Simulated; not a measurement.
# Ag2SmIn, PBE: a self-consistent calculation at fixed positions

Program: an electronic-structure code (development build), plane waves with its own PAW datasets. The cell is a crystal's, with a point defect. It was generated, and needn't be a real material.

## Input

Lengths are in Å, energies in eV and positions fractional. Keys for the starting density, mixing and convergence are left out.

```yaml
crystal:
  lattice:
    - [0.074579, 3.311733, 3.378539]
    - [3.817289, -0.147104, 3.600221]
    - [3.705638, 3.421765, -0.035453]
  atoms:
    - { symbol: Ag, position: [0.343072, 0.189335, 0.230609] }
    - { symbol: Ag, position: [0.74942, 0.781585, 0.738417] }
    - { symbol: Sm, position: [0.045227, 0.009919, 0.964467] }
    - { symbol: In, position: [0.464294, 0.507549, 0.477883] }
kpoints:
  mp_grid: { grid: [5, 4, 5], shift: [0.5, 0.5, 0.5] }
magnetization:
  spin_polarized: false
scf:
  occupations: { method: fermi_dirac }
  lower_state_search: "off"
hamiltonian:
  pseudopotentials: { kind: paw }
  xc: pbe
basis:
  ecutwfc: 420
```

## Result

- Free energy: -29019.7549 eV per cell, -7254.9387 eV per atom (its zero depends on the PAW datasets)
- Energy extrapolated to zero smearing: -29019.3419 eV per cell
- Valence electrons: 67
- k-points at the start of the run: 50
- Spin: not polarised

Electrons near each atom are the smooth valence density's integral over a sphere (radii in Å: Ag 1.40, Sm 1.40, In 1.40). The spheres may overlap, only waves up to 11 Å⁻¹ are summed, and the values aren't ionic charges.

| Atom | Electrons |
|---|---|
| Ag 1 | 18.13 |
| Ag 2 | 18.12 |
| Sm 3 | 13.77 |
| In 4 | 11.46 |

Long-wave Fourier components of the smooth valence density, as its integral over the cell times exp(-iG·r), in electrons:

| h k l | d, Å | Re | Im |
|---|---|---|---|
| 0 1 0 | 4.287 | 10.4 | 0.55 |
| 0 0 1 | 4.120 | 2.18 | 1.23 |
| 1 1 1 | 4.045 | 1.37 | -4.23 |
| 1 0 0 | 3.939 | -6.93 | -2.63 |
| 0 1 1 | 3.720 | -7.79 | -2.66 |
| 1 1 0 | 3.497 | -9.66 | 3.67 |
| 1 0 1 | 3.433 | -8.52 | 7.51 |
| 1 2 1 | 2.615 | 35.2 | 0.14 |
| 0 1 -1 | 2.545 | 34.4 | -3.35 |
| 1 -1 0 | 2.533 | 30.0 | -6.67 |
| 1 1 2 | 2.514 | 34.4 | 3.38 |
| 1 0 -1 | 2.485 | 31.2 | -10.6 |
| 2 1 1 | 2.364 | 29.2 | -7.10 |
| 0 2 1 | 2.268 | -9.98 | -2.69 |

This state isn't known to be the ground state.
